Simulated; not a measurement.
# Li6F6, r2SCAN: a self-consistent calculation at fixed positions

Program: an electronic-structure code (development build), plane waves with its own PAW datasets. The cell is a slab in vacuum. It was generated, and needn't be a real material.

## Input

Lengths are in Å, energies in eV and positions fractional. Keys for the starting density, mixing and convergence are left out.

```yaml
crystal:
  lattice:
    - [2.863623, 0.0, 0.0]
    - [1.410525, -2.523073, 0.0]
    - [0.0, 0.0, 29.97771754]
  atoms:
    - { symbol: Li, position: [0.264931, 0.23655, 0.32331104] }
    - { symbol: Li, position: [0.582605, 0.578558, 0.40210701] }
    - { symbol: Li, position: [0.924811, 0.887972, 0.47980833] }
    - { symbol: Li, position: [0.247853, 0.232051, 0.55842698] }
    - { symbol: Li, position: [0.578076, 0.57253, 0.63612391] }
    - { symbol: Li, position: [0.934811, 0.886248, 0.71645607] }
    - { symbol: F, position: [0.584062, 0.578678, 0.28354394] }
    - { symbol: F, position: [0.92232, 0.900268, 0.36038499] }
    - { symbol: F, position: [0.232816, 0.234882, 0.43964972] }
    - { symbol: F, position: [0.590126, 0.583993, 0.51915847] }
    - { symbol: F, position: [0.936164, 0.879744, 0.59882787] }
    - { symbol: F, position: [0.26834, 0.239829, 0.67739824] }
kpoints:
  mp_grid: { grid: [7, 7, 1], shift: [0.5, 0.0, 0.0] }
magnetization:
  spin_polarized: false
scf:
  occupations: { method: fermi_dirac }
  lower_state_search: "off"
hamiltonian:
  pseudopotentials: { kind: paw }
  xc: r2scan
efield:
  axis: 3
  dipole_correction: true
  amplitude: -0.254
basis:
  ecutwfc: 500
```

## Result

- Free energy: -6105.3820 eV per cell, -508.7818 eV per atom (its zero depends on the PAW datasets)
- Energy extrapolated to zero smearing: -6105.3314 eV per cell
- Valence electrons: 60
- k-points at the start of the run: 25
- Spin: not polarised

Electrons near each atom are the smooth valence density's integral over a sphere (radii in Å: Li 1.40, F 0.96). The spheres may overlap, only waves up to 11 Å⁻¹ are summed, and the values aren't ionic charges.

| Atom | Electrons |
|---|---|
| Li 1 | 3.47 |
| Li 2 | 3.41 |
| Li 3 | 3.41 |
| Li 4 | 3.38 |
| Li 5 | 3.46 |
| Li 6 | 2.91 |
| F 7 | 6.53 |
| F 8 | 6.77 |
| F 9 | 6.77 |
| F 10 | 6.77 |
| F 11 | 6.77 |
| F 12 | 6.76 |

Long-wave Fourier components of the smooth valence density, as its integral over the cell times exp(-iG·r), in electrons:

| h k l | d, Å | Re | Im |
|---|---|---|---|
| 0 0 1 | 29.978 | -40.1 | -2.18 |
| 0 0 2 | 14.989 | 3.27 | 0.52 |
| 0 0 3 | 9.993 | 13.0 | 2.16 |
| 0 0 4 | 7.494 | -3.48 | -1.00 |
| 0 0 5 | 5.995 | -7.08 | -2.22 |
| 0 0 6 | 4.996 | 3.41 | 1.59 |
| 0 0 7 | 4.282 | 4.35 | 2.14 |
| 0 0 8 | 3.747 | -3.26 | -1.98 |
| 0 0 9 | 3.331 | -2.71 | -2.75 |
| 0 0 10 | 2.998 | 3.04 | 3.02 |
| 0 0 11 | 2.725 | 1.39 | 6.32 |
| 0 1 0 | 2.523 | -0.27 | 1.62 |
| 0 1 1 | 2.514 | 2.39 | 2.53 |
| 0 1 -1 | 2.514 | -3.39 | -4.50 |

This state isn't known to be the ground state.
